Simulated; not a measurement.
# Y4Ru8Si8, a composed functional: a self-consistent calculation at fixed positions

Program: an electronic-structure code (development build), plane waves with its own PAW datasets. The cell is a crystal's, with a point defect. It was generated, and needn't be a real material.

## Input

Lengths are in Å, energies in eV and positions fractional. Keys for the starting density, mixing and convergence are left out.

```yaml
crystal:
  lattice:
    - [1.864625, 2.054205, 4.649762]
    - [6.169906, -2.016506, -4.917189]
    - [2.190339, 6.449168, -4.916552]
  atoms:
    - { symbol: "Y", position: [0.007607, 0.986889, 0.996331] }
    - { symbol: "Y", position: [0.475263, 0.464424, 0.044487] }
    - { symbol: "Y", position: [0.7234, 0.230712, 0.469711] }
    - { symbol: "Y", position: [0.257399, 0.763713, 0.508042] }
    - { symbol: Ru, position: [0.192146, 0.092956, 0.617477] }
    - { symbol: Ru, position: [0.695441, 0.554096, 0.639235] }
    - { symbol: Ru, position: [0.981571, 0.348105, 0.103707] }
    - { symbol: Si, position: [0.434613, 0.839448, 0.127484] }
    - { symbol: Ru, position: [0.571356, 0.21027, 0.859852] }
    - { symbol: Ru, position: [0.026068, 0.662211, 0.861997] }
    - { symbol: Ru, position: [0.316759, 0.439157, 0.391531] }
    - { symbol: Ru, position: [0.839259, 0.919548, 0.404272] }
    - { symbol: Si, position: [0.227809, 0.171643, 0.304723] }
    - { symbol: Si, position: [0.697105, 0.636908, 0.314469] }
    - { symbol: Si, position: [0.927761, 0.406244, 0.814642] }
    - { symbol: Si, position: [0.460141, 0.899875, 0.816833] }
    - { symbol: Si, position: [0.553752, 0.112113, 0.201159] }
    - { symbol: Si, position: [0.039903, 0.569954, 0.205521] }
    - { symbol: Si, position: [0.268573, 0.342583, 0.671796] }
    - { symbol: Ru, position: [0.755444, 0.833144, 0.68083] }
kpoints:
  mp_grid: { grid: [4, 3, 3], shift: [0.0, 0.5, 0.5] }
magnetization:
  spin_polarized: false
scf:
  occupations: { method: fermi_dirac }
  lower_state_search: "off"
hamiltonian:
  pseudopotentials: { kind: paw }
  xc:
    exchange: { pbe: { weight: 1.0, kappa: 0.998, mu: 0.1263 } }
    correlation: pbesol
basis:
  ecutwfc: 420
```

## Result

- Free energy: -66735.2800 eV per cell, -3336.7640 eV per atom (its zero depends on the PAW datasets)
- Energy extrapolated to zero smearing: -66735.0595 eV per cell
- Valence electrons: 204
- k-points at the start of the run: 19
- Spin: not polarised

Electrons near each atom are the smooth valence density's integral over a sphere (radii in Å: Y 1.40, Ru 1.40, Si 1.40). The spheres may overlap, only waves up to 11 Å⁻¹ are summed, and the values aren't ionic charges.

| Atom | Electrons |
|---|---|
| Y 1 | 8.86 |
| Y 2 | 9.11 |
| Y 3 | 9.04 |
| Y 4 | 8.97 |
| Ru 5 | 15.59 |
| Ru 6 | 15.81 |
| Ru 7 | 15.80 |
| Si 8 | 3.51 |
| Ru 9 | 15.66 |
| Ru 10 | 15.67 |
| Ru 11 | 15.89 |
| Ru 12 | 15.62 |
| Si 13 | 4.13 |
| Si 14 | 4.02 |
| Si 15 | 5.32 |
| Si 16 | 3.72 |
| Si 17 | 3.79 |
| Si 18 | 4.11 |
| Si 19 | 4.45 |
| Ru 20 | 15.85 |

Long-wave Fourier components of the smooth valence density, as its integral over the cell times exp(-iG·r), in electrons:

| h k l | d, Å | Re | Im |
|---|---|---|---|
| 0 0 1 | 7.834 | -16.9 | 21.0 |
| 0 1 0 | 7.163 | -6.64 | -4.92 |
| 0 1 1 | 6.512 | -26.0 | -4.62 |
| 1 0 0 | 5.069 | 11.8 | 12.8 |
| 1 -1 0 | 4.994 | 20.8 | -8.15 |
| 1 -1 -1 | 4.740 | -61.8 | -9.44 |
| 0 1 -1 | 4.565 | 2.58 | -19.1 |
| 1 0 1 | 4.268 | -3.93 | -4.72 |
| 1 0 -1 | 4.244 | 21.9 | 2.08 |
| 0 1 2 | 4.074 | 1.40 | -4.93 |
| 0 0 2 | 3.917 | 13.0 | 0.50 |
| 1 -1 1 | 3.827 | 4.46 | -4.77 |
| 0 2 1 | 3.784 | 19.1 | -14.4 |
| 1 -2 -1 | 3.715 | 6.03 | -18.1 |

This state isn't known to be the ground state.
